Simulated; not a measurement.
# Pr2Au4, PBE: a self-consistent calculation at fixed positions

Program: an electronic-structure code (development build), plane waves with its own PAW datasets. The cell is a slab in vacuum. It was generated, and needn't be a real material.

## Input

Lengths are in Å, energies in eV and positions fractional. Keys for the starting density, mixing and convergence are left out.

```yaml
crystal:
  lattice:
    - [4.729655, 0.0, 0.0]
    - [2.343389, -4.300252, 0.0]
    - [0.0, 0.0, 16.276915]
  atoms:
    - { symbol: Pr, position: [0.974759, 0.044188, 0.159529] }
    - { symbol: Pr, position: [0.862587, 0.038944, 0.36862] }
    - { symbol: Au, position: [0.31126, 0.382696, 0.051388] }
    - { symbol: Au, position: [0.285915, 0.370022, 0.270986] }
    - { symbol: Au, position: [0.582995, 0.684171, 0.065395] }
    - { symbol: Au, position: [0.533863, 0.705574, 0.235682] }
kpoints:
  mp_grid: { grid: [4, 4, 1], shift: [0.5, 0.5, 0.0] }
magnetization:
  spin_polarized: false
scf:
  occupations: { method: fermi_dirac }
  lower_state_search: "off"
hamiltonian:
  pseudopotentials: { kind: paw }
  xc: pbe
basis:
  ecutwfc: 420
```

## Result

- Free energy: -66465.5394 eV per cell, -11077.5899 eV per atom (its zero depends on the PAW datasets)
- Energy extrapolated to zero smearing: -66464.9982 eV per cell
- Valence electrons: 102
- k-points at the start of the run: 8
- Spin: not polarised

Electrons near each atom are the smooth valence density's integral over a sphere (radii in Å: Pr 1.40, Au 1.40). The spheres may overlap, only waves up to 11 Å⁻¹ are summed, and the values aren't ionic charges.

| Atom | Electrons |
|---|---|
| Pr 1 | 10.45 |
| Pr 2 | 10.36 |
| Au 3 | 17.90 |
| Au 4 | 17.93 |
| Au 5 | 17.96 |
| Au 6 | 18.01 |

Long-wave Fourier components of the smooth valence density, as its integral over the cell times exp(-iG·r), in electrons:

| h k l | d, Å | Re | Im |
|---|---|---|---|
| 0 0 1 | 16.277 | 32.4 | -70.2 |
| 0 0 2 | 8.139 | -14.2 | -21.1 |
| 0 0 3 | 5.426 | 14.7 | -5.09 |
| 0 1 0 | 4.300 | -15.4 | 2.81 |
| 0 1 1 | 4.158 | -13.3 | 13.2 |
| 0 1 -1 | 4.158 | -18.1 | -1.77 |
| 1 0 0 | 4.153 | -22.7 | -10.2 |
| 1 1 0 | 4.136 | 0.56 | 0.39 |
| 0 0 4 | 4.069 | 15.9 | -25.9 |
| 1 0 1 | 4.024 | -23.5 | 6.49 |
| 1 0 -1 | 4.024 | -9.74 | -20.9 |
| 1 1 1 | 4.008 | -6.37 | -8.61 |
| 1 1 -1 | 4.008 | -3.69 | -4.70 |
| 0 1 2 | 3.802 | 5.95 | 8.06 |

This state isn't known to be the ground state.
